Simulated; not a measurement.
# ZnAl2Se4Mg, r2SCAN: a self-consistent calculation at fixed positions

Program: an electronic-structure code (development build), plane waves with its own PAW datasets. The cell is a crystal's, with a point defect. It was generated, and needn't be a real material.

## Input

Lengths are in Å, energies in eV and positions fractional. Keys for the starting density, mixing and convergence are left out.

```yaml
crystal:
  lattice:
    - [0.0897, 5.623652, 0.18033]
    - [5.555356, 0.0897, -0.045724]
    - [2.867812, 2.678083, -5.649989]
  atoms:
    - { symbol: Zn, position: [0.011668, 0.010815, 0.001858] }
    - { symbol: Al, position: [0.75344, 0.245621, 0.503232] }
    - { symbol: Se, position: [0.3812, 0.409995, 0.726343] }
    - { symbol: Se, position: [0.631244, 0.117932, 0.253214] }
    - { symbol: Se, position: [0.872689, 0.873218, 0.744217] }
    - { symbol: Se, position: [0.12119, 0.619965, 0.261731] }
    - { symbol: Al, position: [0.48341, 0.492908, 0.016132] }
    - { symbol: Mg, position: [0.078161, 0.011425, 0.314971] }
kpoints:
  mp_grid: { grid: [4, 4, 3], shift: [0.0, 0.5, 0.5] }
magnetization:
  spin_polarized: false
scf:
  occupations: { method: fermi_dirac, width: 0.0467 }
  lower_state_search: "off"
hamiltonian:
  pseudopotentials: { kind: paw }
  xc: r2scan
basis:
  ecutwfc: 500
```

## Result

- Free energy: -28248.5351 eV per cell, -3531.0669 eV per atom (its zero depends on the PAW datasets)
- Energy extrapolated to zero smearing: -28248.5282 eV per cell
- Valence electrons: 92
- k-points at the start of the run: 24
- Spin: not polarised

Electrons near each atom are the smooth valence density's integral over a sphere (radii in Å: Zn 1.40, Al 1.40, Se 1.40, Mg 1.40). The spheres may overlap, only waves up to 11 Å⁻¹ are summed, and the values aren't ionic charges.

| Atom | Electrons |
|---|---|
| Zn 1 | 11.44 |
| Al 2 | 2.31 |
| Se 3 | 15.07 |
| Se 4 | 15.24 |
| Se 5 | 15.24 |
| Se 6 | 15.29 |
| Al 7 | 2.15 |
| Mg 8 | 9.43 |

Long-wave Fourier components of the smooth valence density, as its integral over the cell times exp(-iG·r), in electrons:

| h k l | d, Å | Re | Im |
|---|---|---|---|
| 0 0 1 | 5.708 | 3.16 | -8.50 |
| 1 0 0 | 5.169 | 16.5 | -2.31 |
| 0 1 1 | 5.028 | 4.19 | -8.58 |
| 0 1 0 | 4.959 | 15.3 | -0.44 |
| 1 0 1 | 4.915 | 2.59 | -7.23 |
| 1 1 1 | 4.014 | 2.83 | -5.68 |
| 1 -1 0 | 3.884 | 16.6 | 0.37 |
| 1 1 0 | 3.335 | 18.4 | 41.1 |
| 1 -1 -1 | 3.299 | 10.2 | -38.7 |
| 1 0 -1 | 3.247 | 9.32 | 8.26 |
| 1 1 2 | 3.234 | 8.56 | -40.0 |
| 0 1 2 | 3.165 | 2.59 | 3.46 |
| 1 -1 1 | 3.130 | 2.39 | 38.9 |
| 0 1 -1 | 3.113 | 9.30 | 8.47 |

This state isn't known to be the ground state.
